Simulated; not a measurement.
# Ru2PrSi2, a composed functional: a self-consistent calculation at fixed positions

Program: an electronic-structure code (development build), plane waves with its own PAW datasets. The cell is a known structure type with other elements put in, then strained and with its atoms displaced. It was generated, and needn't be a real material.

## Input

Lengths are in Å, energies in eV and positions fractional. Keys for the starting density, mixing and convergence are left out.

```yaml
crystal:
  lattice:
    - [0.016083, 4.197563, 0.018057]
    - [4.215384, 0.016083, -0.030996]
    - [2.151216, 2.086152, -4.718651]
  atoms:
    - { symbol: Ru, position: [0.756359, 0.269681, 0.505876] }
    - { symbol: Ru, position: [0.247364, 0.742721, 0.518147] }
    - { symbol: Pr, position: [0.008483, 0.004049, 0.988717] }
    - { symbol: Si, position: [0.361854, 0.378901, 0.250454] }
    - { symbol: Si, position: [0.630106, 0.624777, 0.764938] }
kpoints:
  mp_grid: { grid: [5, 5, 4], shift: [0.0, 0.0, 0.5] }
magnetization:
  spin_polarized: false
scf:
  occupations: { method: fermi_dirac }
  lower_state_search: "off"
hamiltonian:
  pseudopotentials: { kind: paw }
  xc:
    exchange: { pbe: { weight: 1.0, kappa: 0.871, mu: 0.207 } }
    correlation: lyp
basis:
  ecutwfc: 420
```

## Result

- Free energy: -19925.5959 eV per cell, -3985.1192 eV per atom (its zero depends on the PAW datasets)
- Energy extrapolated to zero smearing: -19925.4119 eV per cell
- Valence electrons: 53
- k-points at the start of the run: 50
- Spin: not polarised

Electrons near each atom are the smooth valence density's integral over a sphere (radii in Å: Ru 1.40, Pr 1.40, Si 1.40). The spheres may overlap, only waves up to 11 Å⁻¹ are summed, and the values aren't ionic charges.

| Atom | Electrons |
|---|---|
| Ru 1 | 15.42 |
| Ru 2 | 15.42 |
| Pr 3 | 10.49 |
| Si 4 | 3.95 |
| Si 5 | 4.03 |

Long-wave Fourier components of the smooth valence density, as its integral over the cell times exp(-iG·r), in electrons:

| h k l | d, Å | Re | Im |
|---|---|---|---|
| 0 0 1 | 4.712 | -16.7 | 2.59 |
| 0 1 1 | 3.869 | 5.86 | 0.40 |
| 1 0 0 | 3.847 | 5.69 | -0.47 |
| 0 1 0 | 3.826 | 2.82 | -0.08 |
| 1 0 1 | 3.822 | 4.81 | 0.18 |
| 1 1 1 | 2.986 | -11.4 | 2.33 |
| 1 -1 0 | 2.963 | -11.5 | -0.59 |
| 0 1 2 | 2.537 | 4.87 | 0.43 |
| 1 -1 -1 | 2.527 | 20.2 | 1.24 |
| 1 1 2 | 2.527 | 20.1 | -3.00 |
| 1 0 -1 | 2.526 | 3.92 | -0.52 |
| 1 1 0 | 2.517 | 20.0 | -1.14 |
| 1 0 2 | 2.504 | 4.00 | 0.44 |
| 0 1 -1 | 2.501 | 6.81 | -0.29 |

This state isn't known to be the ground state.
